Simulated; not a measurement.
# Dy2S4, PBE: a self-consistent calculation at fixed positions

Program: an electronic-structure code (development build), plane waves with its own PAW datasets. The cell is a known structure type with other elements put in, then strained and with its atoms displaced. It was generated, and needn't be a real material.

## Input

Lengths are in Å, energies in eV and positions fractional. Keys for the starting density, mixing and convergence are left out.

```yaml
crystal:
  lattice:
    - [3.962378, -0.008365, -0.023602]
    - [-0.008365, 3.87811, 0.070114]
    - [-0.047658, 0.141579, 7.799592]
  atoms:
    - { symbol: Dy, position: [0.935357, 0.044894, 0.002989] }
    - { symbol: Dy, position: [0.494364, 0.49884, 0.438464] }
    - { symbol: S, position: [0.046327, 0.938879, 0.405723] }
    - { symbol: S, position: [0.473785, 0.58242, 0.097597] }
    - { symbol: S, position: [0.550746, 0.962832, 0.759597] }
    - { symbol: S, position: [0.052797, 0.559625, 0.73193] }
kpoints:
  mp_grid: { grid: [5, 5, 3], shift: [0.5, 0.0, 0.0] }
magnetization:
  spin_polarized: false
scf:
  occupations: { method: fermi_dirac }
  lower_state_search: "off"
hamiltonian:
  pseudopotentials: { kind: paw }
  xc: pbe
basis:
  ecutwfc: 420
```

## Result

- Free energy: -24819.4749 eV per cell, -4136.5792 eV per atom (its zero depends on the PAW datasets)
- Energy extrapolated to zero smearing: -24818.7624 eV per cell
- Valence electrons: 64
- k-points at the start of the run: 38
- Spin: not polarised

Electrons near each atom are the smooth valence density's integral over a sphere (radii in Å: Dy 1.40, S 1.32). The spheres may overlap, only waves up to 11 Å⁻¹ are summed, and the values aren't ionic charges.

| Atom | Electrons |
|---|---|
| Dy 1 | 17.97 |
| Dy 2 | 17.95 |
| S 3 | 5.42 |
| S 4 | 5.40 |
| S 5 | 5.27 |
| S 6 | 5.19 |

Long-wave Fourier components of the smooth valence density, as its integral over the cell times exp(-iG·r), in electrons:

| h k l | d, Å | Re | Im |
|---|---|---|---|
| 0 0 1 | 7.795 | 1.02 | -2.77 |
| 1 0 0 | 3.962 | -1.34 | 3.60 |
| 0 0 2 | 3.898 | 20.9 | 9.40 |
| 0 1 0 | 3.876 | -0.20 | 1.22 |
| 1 0 -1 | 3.549 | 20.9 | 1.45 |
| 0 1 1 | 3.522 | 21.7 | 1.58 |
| 1 0 1 | 3.515 | 18.9 | 11.7 |
| 0 1 -1 | 3.422 | 21.9 | -8.60 |
| 0 1 2 | 2.800 | 3.27 | -8.10 |
| 1 0 -2 | 2.795 | 2.08 | 9.29 |
| 1 -1 0 | 2.776 | 20.6 | 9.07 |
| 1 1 0 | 2.765 | 24.2 | 3.08 |
| 1 0 2 | 2.762 | 2.99 | -1.20 |
| 0 1 -2 | 2.700 | 2.58 | 0.42 |

This state isn't known to be the ground state.
